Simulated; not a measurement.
# Cu2W2O8, PBE +U: a self-consistent calculation at fixed positions

Program: an electronic-structure code (development build), plane waves with its own PAW datasets. The cell matches entry 2101692 of the Crystallography Open Database, at 0.983 times its volume per atom.

## Input

Lengths are in Å, energies in eV and positions fractional. Keys for the starting density, mixing and convergence are left out.

```yaml
crystal:
  lattice:
    - [4.68329209, 0.0, 0.0]
    - [-0.72898589, 5.76670234, 0.0]
    - [-0.21257904, 0.11385215, 4.85171849]
  atoms:
    - { symbol: Cu, position: [0.5065, 0.6608, 0.2555] }
    - { symbol: Cu, position: [0.4935, 0.3392, 0.7445] }
    - { symbol: W, position: [0.9775, 0.1729, 0.2447] }
    - { symbol: W, position: [0.0225, 0.8271, 0.7553] }
    - { symbol: O, position: [0.2635, 0.3802, 0.4015] }
    - { symbol: O, position: [0.7365, 0.6198, 0.5985] }
    - { symbol: O, position: [0.2175, 0.909, 0.4465] }
    - { symbol: O, position: [0.7825, 0.091, 0.5535] }
    - { symbol: O, position: [0.7527, 0.3567, 0.0745] }
    - { symbol: O, position: [0.2473, 0.6433, 0.9255] }
    - { symbol: O, position: [0.7845, 0.8778, 0.0729] }
    - { symbol: O, position: [0.2155, 0.1222, 0.9271] }
kpoints:
  mp_grid: { grid: [4, 3, 4], shift: [0.5, 0.5, 0.0] }
magnetization:
  spin_polarized: true
scf:
  occupations: { method: cold, width: 0.0542 }
hamiltonian:
  pseudopotentials: { kind: paw }
  xc: pbe
  hubbard:
    projectors: all-electron-ortho-atomic
    sites: [{ species: Cu, l: d, u_eff: 4.87 }]
basis:
  ecutwfc: 420
```

## Result

- Free energy: -38556.9100 eV per cell, -3213.0758 eV per atom (its zero depends on the PAW datasets)
- Energy extrapolated to zero smearing: -38556.9100 eV per cell
- Valence electrons: 114
- k-points at the start of the run: 24 (the crystal's symmetry wasn't imposed)
- Spin: collinear
- Total spin moment of the cell: about 0.0 μB

Electrons near each atom are the smooth valence density's integral over a sphere (radii in Å: Cu 1.40, W 1.40, O 0.95). The spheres may overlap, only waves up to 11 Å⁻¹ are summed, and the values aren't ionic charges. The spin moments are the program's own, from other spheres that don't overlap.

| Atom | Electrons | Spin moment, μB |
|---|---|---|
| Cu 1 | 18.88 | -0.68 |
| Cu 2 | 18.88 | 0.68 |
| W 3 | 13.75 | 0.00 |
| W 4 | 13.75 | 0.00 |
| O 5 | 5.79 | 0.01 |
| O 6 | 5.79 | -0.01 |
| O 7 | 5.79 | 0.00 |
| O 8 | 5.79 | 0.00 |
| O 9 | 5.80 | 0.04 |
| O 10 | 5.80 | -0.04 |
| O 11 | 5.81 | -0.04 |
| O 12 | 5.81 | 0.04 |

Long-wave Fourier components of the smooth valence density, as its integral over the cell times exp(-iG·r), in electrons:

| h k l | d, Å | Re | Im |
|---|---|---|---|
| 0 1 0 | 5.765 | -5.60 | 0.00 |
| 0 0 1 | 4.852 | -0.17 | 0.00 |
| 1 0 0 | 4.643 | -9.45 | 0.00 |
| 1 -1 0 | 3.858 | 28.1 | 0.00 |
| 0 1 1 | 3.756 | 8.17 | 0.00 |
| 0 1 -1 | 3.670 | -8.75 | 0.00 |
| 1 0 -1 | 3.424 | -1.00 | 0.00 |
| 1 1 0 | 3.414 | 27.6 | 0.00 |
| 1 0 1 | 3.288 | 5.63 | 0.00 |
| 1 -1 -1 | 3.095 | -40.7 | 0.00 |
| 1 -1 1 | 2.950 | 34.7 | 0.00 |
| 0 2 0 | 2.883 | -17.6 | 0.00 |
| 1 1 -1 | 2.813 | 32.6 | 0.00 |
| 1 1 1 | 2.772 | -31.7 | 0.00 |

This state isn't known to be the ground state.
